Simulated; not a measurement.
# Te4Cs2Ag2, r2SCAN: a self-consistent calculation at fixed positions

Program: an electronic-structure code (development build), plane waves with its own PAW datasets. The cell is a known structure type with other elements put in, at an estimated volume. It was generated, and needn't be a real material.

## Input

Lengths are in Å, energies in eV and positions fractional. Keys for the starting density, mixing and convergence are left out.

```yaml
crystal:
  lattice:
    - [0.0, 6.877733, 0.0]
    - [6.877733, 0.0, 0.0]
    - [3.438866, 3.438866, -6.742454]
  atoms:
    - { symbol: Te, position: [0.375, 0.375, 0.75] }
    - { symbol: Te, position: [0.625, 0.125, 0.25] }
    - { symbol: Te, position: [0.875, 0.875, 0.75] }
    - { symbol: Te, position: [0.125, 0.625, 0.25] }
    - { symbol: Cs, position: [0.5, 0.5, 0.0] }
    - { symbol: Cs, position: [0.25, 0.75, 0.5] }
    - { symbol: Ag, position: [0.0, 0.0, 0.0] }
    - { symbol: Ag, position: [0.75, 0.25, 0.5] }
kpoints:
  mp_grid: { grid: [3, 3, 3], shift: [0.0, 0.0, 0.0] }
magnetization:
  spin_polarized: false
scf:
  occupations: { method: fermi_dirac }
  lower_state_search: "off"
hamiltonian:
  pseudopotentials: { kind: paw }
  xc: r2scan
basis:
  ecutwfc: 500
```

## Result

- Free energy: -54554.2376 eV per cell, -6819.2797 eV per atom (its zero depends on the PAW datasets)
- Energy extrapolated to zero smearing: -54554.0613 eV per cell
- Valence electrons: 120
- k-points at the start of the run: 6
- Spin: not polarised

Electrons near each atom are the smooth valence density's integral over a sphere (radii in Å: Te 1.40, Cs 1.40, Ag 1.40). The spheres may overlap, only waves up to 11 Å⁻¹ are summed, and the values aren't ionic charges.

| Atom | Electrons |
|---|---|
| Te 1 | 14.12 |
| Te 2 | 14.12 |
| Te 3 | 14.12 |
| Te 4 | 14.12 |
| Cs 5 | 6.84 |
| Cs 6 | 6.84 |
| Ag 7 | 17.87 |
| Ag 8 | 17.87 |

Long-wave Fourier components of the smooth valence density, as its integral over the cell times exp(-iG·r), in electrons:

| h k l | d, Å | Re | Im |
|---|---|---|---|
| 0 1 0 | 6.127 | 10.4 | -10.4 |
| 0 1 1 | 6.127 | 10.4 | 10.4 |
| 1 0 0 | 6.127 | 10.4 | 10.4 |
| 1 0 1 | 6.127 | 10.4 | -10.4 |
| 1 1 0 | 3.944 | 38.6 | 46.0 |
| 1 1 2 | 3.944 | 38.6 | -46.0 |
| 1 -1 1 | 3.944 | 38.6 | 46.0 |
| 1 -1 -1 | 3.944 | 38.6 | -46.0 |
| 0 1 2 | 3.763 | 10.2 | -10.2 |
| 0 1 -1 | 3.763 | 10.2 | 10.2 |
| 1 0 2 | 3.763 | 10.2 | 10.2 |
| 1 0 -1 | 3.763 | 10.2 | -10.2 |
| 0 2 1 | 3.439 | -6.68 | 0.00 |
| 2 0 1 | 3.439 | -6.68 | 0.00 |

This state isn't known to be the ground state.
